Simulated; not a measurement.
# N2Ce2Bi, a composed functional: a self-consistent calculation at fixed positions

Program: an electronic-structure code (development build), plane waves with its own PAW datasets. The cell is a known structure type with other elements put in, then strained and with its atoms displaced. It was generated, and needn't be a real material.

## Input

Lengths are in Å, energies in eV and positions fractional. Keys for the starting density, mixing and convergence are left out.

```yaml
crystal:
  lattice:
    - [0.033883, 4.297598, -0.122923]
    - [4.165176, 0.033883, -0.026835]
    - [2.142379, 2.362019, -6.601821]
  atoms:
    - { symbol: "N", position: [0.278415, 0.746799, 0.479699] }
    - { symbol: "N", position: [0.763803, 0.25649, 0.494886] }
    - { symbol: Ce, position: [0.339927, 0.354156, 0.320488], spin: 1.0 }
    - { symbol: Ce, position: [0.623623, 0.718719, 0.65765], spin: 1.0 }
    - { symbol: Bi, position: [0.971216, 0.940043, 0.011701] }
kpoints:
  mp_grid: { grid: [3, 3, 2], shift: [0, 0, 0] }
magnetization:
  spin_polarized: true
scf:
  occupations: { method: fermi_dirac }
hamiltonian:
  pseudopotentials: { kind: paw }
  xc:
    exchange: pbe
    correlation: pbe
    exx: [{ coeff: 0.22, omega: 0.712 }, { coeff: 0.058 }]
basis:
  ecutwfc: 420
```

## Result

The hybrid ran on the mesh above. Its free energy and density were then corrected to a 5×5×3 mesh, by adding the change that a PBE run showed between the two meshes.

- Free energy: -26328.1971 eV per cell, -5265.6394 eV per atom (its zero depends on the PAW datasets)
- Valence electrons: 49
- k-points at the start of the run: 10
- Spin: collinear, with every site's spin moment under 0.01 μB

Electrons near each atom are the smooth valence density's integral over a sphere (radii in Å: N 1.02, Ce 1.40, Bi 1.40). The spheres may overlap, only waves up to 11 Å⁻¹ are summed, and the values aren't ionic charges.

| Atom | Electrons |
|---|---|
| N 1 | 4.82 |
| N 2 | 4.83 |
| Ce 3 | 9.34 |
| Ce 4 | 9.36 |
| Bi 5 | 12.83 |

Long-wave Fourier components of the smooth valence density, as its integral over the cell times exp(-iG·r), in electrons:

| h k l | d, Å | Re | Im |
|---|---|---|---|
| 0 0 1 | 6.518 | -5.87 | -2.34 |
| 1 0 1 | 4.149 | 5.46 | 0.21 |
| 1 0 0 | 4.007 | 1.41 | 0.92 |
| 0 1 1 | 3.981 | 2.71 | 4.39 |
| 0 1 0 | 3.953 | 3.99 | 4.99 |
| 0 0 2 | 3.259 | 10.6 | -0.81 |
| 1 0 2 | 3.147 | 18.0 | 2.71 |
| 0 1 2 | 3.025 | 15.9 | 0.86 |
| 1 1 1 | 3.012 | 8.92 | 3.67 |
| 0 1 -1 | 2.988 | 15.4 | 0.81 |
| 1 0 -1 | 2.968 | 16.8 | 2.20 |
| 1 -1 0 | 2.966 | 8.67 | 2.26 |
| 1 1 2 | 2.788 | 8.99 | 2.90 |
| 1 -1 1 | 2.732 | 8.39 | -4.29 |

This state isn't known to be the ground state. An open f shell has many self-consistent states, and a run often ends in a higher one.
